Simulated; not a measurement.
# Si4Co4Ce2, PBE: a self-consistent calculation at fixed positions

Program: an electronic-structure code (development build), plane waves with its own PAW datasets. The cell is a slab in vacuum. It was generated, and needn't be a real material.

## Input

Lengths are in Å, energies in eV and positions fractional. Keys for the starting density, mixing and convergence are left out.

```yaml
crystal:
  lattice:
    - [4.15047, 0.0, 0.0]
    - [0.090541, 3.994101, 0.0]
    - [0.0, 0.0, 19.95165]
  atoms:
    - { symbol: Si, position: [0.581603, 0.544705, 0.086422] }
    - { symbol: Si, position: [0.059723, 0.053296, 0.331556] }
    - { symbol: Si, position: [0.102244, 0.054879, 0.197187] }
    - { symbol: Si, position: [0.594243, 0.518268, 0.444127] }
    - { symbol: Co, position: [0.025881, 0.549899, 0.146743] }
    - { symbol: Co, position: [0.560075, 0.060334, 0.387157] }
    - { symbol: Co, position: [0.547972, 0.016395, 0.148332] }
    - { symbol: Co, position: [0.055288, 0.601594, 0.392419] }
    - { symbol: Ce, position: [0.062813, 0.991739, 0.026694] }
    - { symbol: Ce, position: [0.546041, 0.527178, 0.271111] }
kpoints:
  mp_grid: { grid: [4, 5, 1], shift: [0.0, 0.0, 0.0] }
magnetization:
  spin_polarized: false
scf:
  occupations: { method: fermi_dirac }
  lower_state_search: "off"
hamiltonian:
  pseudopotentials: { kind: paw }
  xc: pbe
basis:
  ecutwfc: 420
```

## Result

- Free energy: -36202.1011 eV per cell, -3620.2101 eV per atom (its zero depends on the PAW datasets)
- Energy extrapolated to zero smearing: -36201.7861 eV per cell
- Valence electrons: 108
- k-points at the start of the run: 11
- Spin: not polarised

Electrons near each atom are the smooth valence density's integral over a sphere (radii in Å: Si 1.40, Co 1.39, Ce 1.40). The spheres may overlap, only waves up to 11 Å⁻¹ are summed, and the values aren't ionic charges.

| Atom | Electrons |
|---|---|
| Si 1 | 3.64 |
| Si 2 | 3.70 |
| Si 3 | 3.91 |
| Si 4 | 3.47 |
| Co 5 | 17.02 |
| Co 6 | 16.91 |
| Co 7 | 17.03 |
| Co 8 | 16.87 |
| Ce 9 | 9.33 |
| Ce 10 | 9.36 |

Long-wave Fourier components of the smooth valence density, as its integral over the cell times exp(-iG·r), in electrons:

| h k l | d, Å | Re | Im |
|---|---|---|---|
| 0 0 1 | 19.952 | 3.26 | -72.6 |
| 0 0 2 | 9.976 | -3.64 | -0.17 |
| 0 0 3 | 6.651 | -3.44 | -38.9 |
| 0 0 4 | 4.988 | -41.7 | 18.3 |
| 1 0 0 | 4.149 | 0.35 | 1.86 |
| 1 0 1 | 4.062 | 9.04 | 1.65 |
| 1 0 -1 | 4.062 | 3.99 | -5.74 |
| 0 1 0 | 3.994 | 2.29 | 7.09 |
| 0 0 5 | 3.990 | 24.5 | 25.9 |
| 0 1 1 | 3.916 | 10.7 | 1.36 |
| 0 1 -1 | 3.916 | 1.58 | -1.81 |
| 1 0 2 | 3.831 | 8.63 | -5.64 |
| 1 0 -2 | 3.831 | 8.53 | 0.70 |
| 0 1 2 | 3.708 | 6.63 | -0.88 |

This state isn't known to be the ground state.
